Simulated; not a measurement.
# NaRb3Be2F7, a composed functional: a self-consistent calculation at fixed positions

Program: an electronic-structure code (development build), plane waves with its own PAW datasets. The cell is a crystal's, with a point defect. It was generated, and needn't be a real material.

## Input

Lengths are in Å, energies in eV and positions fractional. Keys for the starting density, mixing and convergence are left out.

```yaml
crystal:
  lattice:
    - [5.941125, 0.116355, 0.016135]
    - [-2.869796, 5.022899, -0.024547]
    - [0.021003, -0.024768, 7.499149]
  atoms:
    - { symbol: Na, position: [0.013991, 0.008118, 0.999881] }
    - { symbol: Rb, position: [0.014917, 0.015415, 0.500837] }
    - { symbol: Rb, position: [0.327134, 0.654504, 0.141405] }
    - { symbol: Rb, position: [0.656713, 0.298879, 0.85678] }
    - { symbol: Be, position: [0.365474, 0.645477, 0.733567] }
    - { symbol: Be, position: [0.643602, 0.333548, 0.268479] }
    - { symbol: F, position: [0.349427, 0.663638, 0.542589] }
    - { symbol: F, position: [0.664117, 0.334556, 0.469859] }
    - { symbol: F, position: [0.190802, 0.8078, 0.835492] }
    - { symbol: F, position: [0.167285, 0.375212, 0.822668] }
    - { symbol: F, position: [0.624261, 0.809394, 0.830727] }
    - { symbol: F, position: [0.844737, 0.212923, 0.182065] }
    - { symbol: F, position: [0.787561, 0.613495, 0.175251] }
kpoints:
  mp_grid: { grid: [4, 4, 3], shift: [0.5, 0.5, 0.0] }
magnetization:
  spin_polarized: false
scf:
  occupations: { method: fermi_dirac }
  lower_state_search: "off"
hamiltonian:
  pseudopotentials: { kind: paw }
  xc: { exchange: { rpw86: 0.49, rpbe: 0.51 }, correlation: pbe }
total_charge: 1
basis:
  ecutwfc: 420
```

## Result

- Free energy: -17256.8973 eV per cell, -1327.4536 eV per atom (its zero depends on the PAW datasets)
- Energy extrapolated to zero smearing: -17256.8973 eV per cell
- Valence electrons: 88
- k-points at the start of the run: 24
- Spin: not polarised

Electrons near each atom are the smooth valence density's integral over a sphere (radii in Å: Na 1.40, Rb 1.40, Be 1.31, F 0.96). The spheres may overlap, only waves up to 11 Å⁻¹ are summed, and the values aren't ionic charges.

| Atom | Electrons |
|---|---|
| Na 1 | 8.31 |
| Rb 2 | 7.41 |
| Rb 3 | 7.47 |
| Rb 4 | 7.46 |
| Be 5 | 5.34 |
| Be 6 | 3.76 |
| F 7 | 6.77 |
| F 8 | 6.72 |
| F 9 | 6.71 |
| F 10 | 6.75 |
| F 11 | 6.76 |
| F 12 | 6.70 |
| F 13 | 6.73 |

Long-wave Fourier components of the smooth valence density, as its integral over the cell times exp(-iG·r), in electrons:

| h k l | d, Å | Re | Im |
|---|---|---|---|
| 0 0 1 | 7.499 | 12.3 | 6.61 |
| 1 0 0 | 5.216 | 5.34 | 3.41 |
| 0 1 0 | 5.078 | -2.78 | 3.83 |
| 1 -1 0 | 5.040 | -1.31 | 7.95 |
| 1 0 1 | 4.285 | 19.7 | -3.58 |
| 1 0 -1 | 4.279 | -5.10 | 5.62 |
| 0 1 -1 | 4.218 | 7.36 | -0.64 |
| 1 -1 1 | 4.199 | -1.93 | 3.03 |
| 0 1 1 | 4.192 | -0.16 | 6.99 |
| 1 -1 -1 | 4.167 | 6.20 | 2.35 |
| 0 0 2 | 3.749 | 2.54 | 5.22 |
| 1 0 2 | 3.047 | 5.00 | -6.05 |
| 1 0 -2 | 3.042 | 1.81 | -0.81 |
| 0 1 -2 | 3.026 | 4.29 | -6.71 |

This state isn't known to be the ground state.
